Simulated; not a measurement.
# Si4Ti4Pr4, PBE: a self-consistent calculation at fixed positions

Program: an electronic-structure code (development build), plane waves with its own PAW datasets. The cell is a known structure type with other elements put in, at an estimated volume. It was generated, and needn't be a real material.

## Input

Lengths are in Å, energies in eV and positions fractional. Keys for the starting density, mixing and convergence are left out.

```yaml
crystal:
  lattice:
    - [4.26711078, 0.0, 7.99249526]
    - [-2.13355539, 3.69542734, 0.0]
    - [4.26711078, 0.0, -7.99249526]
  atoms:
    - { symbol: Si, position: [0.04165, 0.6667, 0.29165] }
    - { symbol: Si, position: [0.54165, 0.6667, 0.79165] }
    - { symbol: Si, position: [0.4583, 0.3333, 0.2083] }
    - { symbol: Si, position: [0.9583, 0.3333, 0.7083] }
    - { symbol: Ti, position: [0.29165, 0.6667, 0.04165] }
    - { symbol: Ti, position: [0.79165, 0.6667, 0.54165] }
    - { symbol: Ti, position: [0.2083, 0.3333, 0.4583] }
    - { symbol: Ti, position: [0.7083, 0.3333, 0.9583] }
    - { symbol: Pr, position: [0.0, 0.0, 0.0] }
    - { symbol: Pr, position: [0.5, 0.0, 0.5] }
    - { symbol: Pr, position: [0.25, 0.0, 0.75] }
    - { symbol: Pr, position: [0.75, 0.0, 0.25] }
  symmetry: { detect: false, time_reversal: true }
kpoints:
  mp_grid: { grid: [3, 5, 3], shift: [0.5, 0.0, 0.5] }
magnetization:
  spin_polarized: true
scf:
  occupations: { method: methfessel_paxton, width: 0.0278 }
  lower_state_search: "off"
hamiltonian:
  pseudopotentials: { kind: paw }
  xc: pbe
basis:
  ecutwfc: 420
```

## Result

- Free energy: -40282.8526 eV per cell, -3356.9044 eV per atom (its zero depends on the PAW datasets)
- Energy extrapolated to zero smearing: -40282.8527 eV per cell
- Valence electrons: 116
- k-points at the start of the run: 23
- Spin: collinear
- Total spin moment of the cell: about 0.0 μB

Electrons near each atom are the smooth valence density's integral over a sphere (radii in Å: Si 1.40, Ti 1.40, Pr 1.40). The spheres may overlap, only waves up to 11 Å⁻¹ are summed, and the values aren't ionic charges. The spin moments are the program's own, from other spheres that don't overlap.

| Atom | Electrons | Spin moment, μB |
|---|---|---|
| Si 1 | 3.59 | 0.00 |
| Si 2 | 3.59 | 0.00 |
| Si 3 | 3.59 | 0.00 |
| Si 4 | 3.59 | 0.00 |
| Ti 5 | 11.08 | 0.00 |
| Ti 6 | 11.08 | 0.00 |
| Ti 7 | 11.08 | 0.00 |
| Ti 8 | 11.08 | 0.00 |
| Pr 9 | 10.52 | -2.15 |
| Pr 10 | 10.52 | -2.15 |
| Pr 11 | 10.52 | 2.15 |
| Pr 12 | 10.52 | 2.15 |

Long-wave Fourier components of the smooth valence density, as its integral over the cell times exp(-iG·r), in electrons:

| h k l | d, Å | Re | Im |
|---|---|---|---|
| 2 0 -2 | 3.996 | -12.4 | 0.00 |
| 0 1 0 | 3.695 | 8.58 | 0.00 |
| 1 0 1 | 3.695 | 8.57 | -0.01 |
| 1 -1 1 | 3.695 | 8.57 | -0.01 |
| 1 1 -1 | 3.354 | 22.2 | 0.00 |
| 1 -1 -1 | 3.354 | -22.2 | 0.00 |
| 0 0 2 | 3.354 | 22.2 | 0.01 |
| 0 1 -2 | 3.354 | -22.2 | 0.01 |
| 2 0 0 | 3.354 | -22.2 | -0.01 |
| 2 -1 0 | 3.354 | 22.2 | 0.01 |
| 2 1 -2 | 2.713 | 34.1 | 0.00 |
| 2 -1 -2 | 2.713 | 34.1 | 0.00 |
| 1 0 -3 | 2.713 | 34.1 | 0.00 |
| 1 1 -3 | 2.713 | 34.1 | 0.00 |

This state isn't known to be the ground state. An open f shell has many self-consistent states, and a run often ends in a higher one.
